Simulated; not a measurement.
# GdO2Rb, a composed functional: a self-consistent calculation at fixed positions

Program: an electronic-structure code (development build), plane waves with its own PAW datasets. The cell matches entry 1534332 of the Crystallography Open Database, at 1.020 times its volume per atom.

## Input

Lengths are in Å, energies in eV and positions fractional. Keys for the starting density, mixing and convergence are left out.

```yaml
crystal:
  lattice:
    - [3.571962, 0.0, 0.0]
    - [-1.785981, 3.093412, 0.0]
    - [-1.785981, 1.031137, 6.57075]
  atoms:
    - { symbol: Gd, position: [0.5, 0.5, 0.5], spin: 7.0 }
    - { symbol: O, position: [0.22, 0.78, 0.66] }
    - { symbol: O, position: [0.78, 0.22, 0.34] }
    - { symbol: Rb, position: [0.0, 0.0, 0.0] }
kpoints:
  mp_grid: { grid: [4, 4, 2], shift: [0, 0, 0] }
magnetization:
  spin_polarized: true
scf:
  occupations: { method: fermi_dirac }
hamiltonian:
  pseudopotentials: { kind: paw }
  xc:
    exchange: pbe
    correlation: pbe
    exx: { coeff: 0.249, omega: 0.234 }
basis:
  ecutwfc: 420
```

## Result

The hybrid ran on the mesh above. Its free energy and density were then corrected to a 6×6×3 mesh, by adding the change that a PBE run showed between the two meshes.

- Free energy: -13744.5948 eV per cell, -3436.1487 eV per atom (its zero depends on the PAW datasets)
- Valence electrons: 39
- k-points at the start of the run: 14
- Spin: collinear
- Total spin moment of the cell: about 7.0 μB

Electrons near each atom are the smooth valence density's integral over a sphere (radii in Å: Gd 1.40, O 0.95, Rb 1.40). The spheres may overlap, only waves up to 11 Å⁻¹ are summed, and the values aren't ionic charges. The spin moments are the program's own, from other spheres that don't overlap.

| Atom | Electrons | Spin moment, μB |
|---|---|---|
| Gd 1 | 15.83 | 6.87 |
| O 2 | 5.71 | -0.02 |
| O 3 | 5.71 | -0.02 |
| Rb 4 | 7.49 | 0.00 |

Long-wave Fourier components of the smooth valence density, as its integral over the cell times exp(-iG·r), in electrons:

| h k l | d, Å | Re | Im |
|---|---|---|---|
| 0 0 1 | 6.571 | -14.5 | 0.00 |
| 0 0 2 | 3.285 | 11.6 | 0.00 |
| 0 1 0 | 3.056 | -4.52 | 0.00 |
| 1 0 0 | 3.056 | -4.52 | 0.00 |
| 1 -1 -1 | 3.056 | -4.52 | 0.00 |
| 1 0 -1 | 2.951 | 5.83 | 0.00 |
| 1 -1 0 | 2.951 | 5.83 | 0.00 |
| 0 1 1 | 2.951 | 5.83 | 0.00 |
| 0 1 -1 | 2.620 | 18.8 | 0.00 |
| 1 0 1 | 2.620 | 18.8 | 0.00 |
| 1 -1 -2 | 2.620 | 18.8 | 0.00 |
| 0 1 2 | 2.434 | 0.67 | 0.00 |
| 1 0 -2 | 2.434 | 0.67 | 0.00 |
| 1 -1 1 | 2.434 | 0.67 | 0.00 |

This state isn't known to be the ground state.
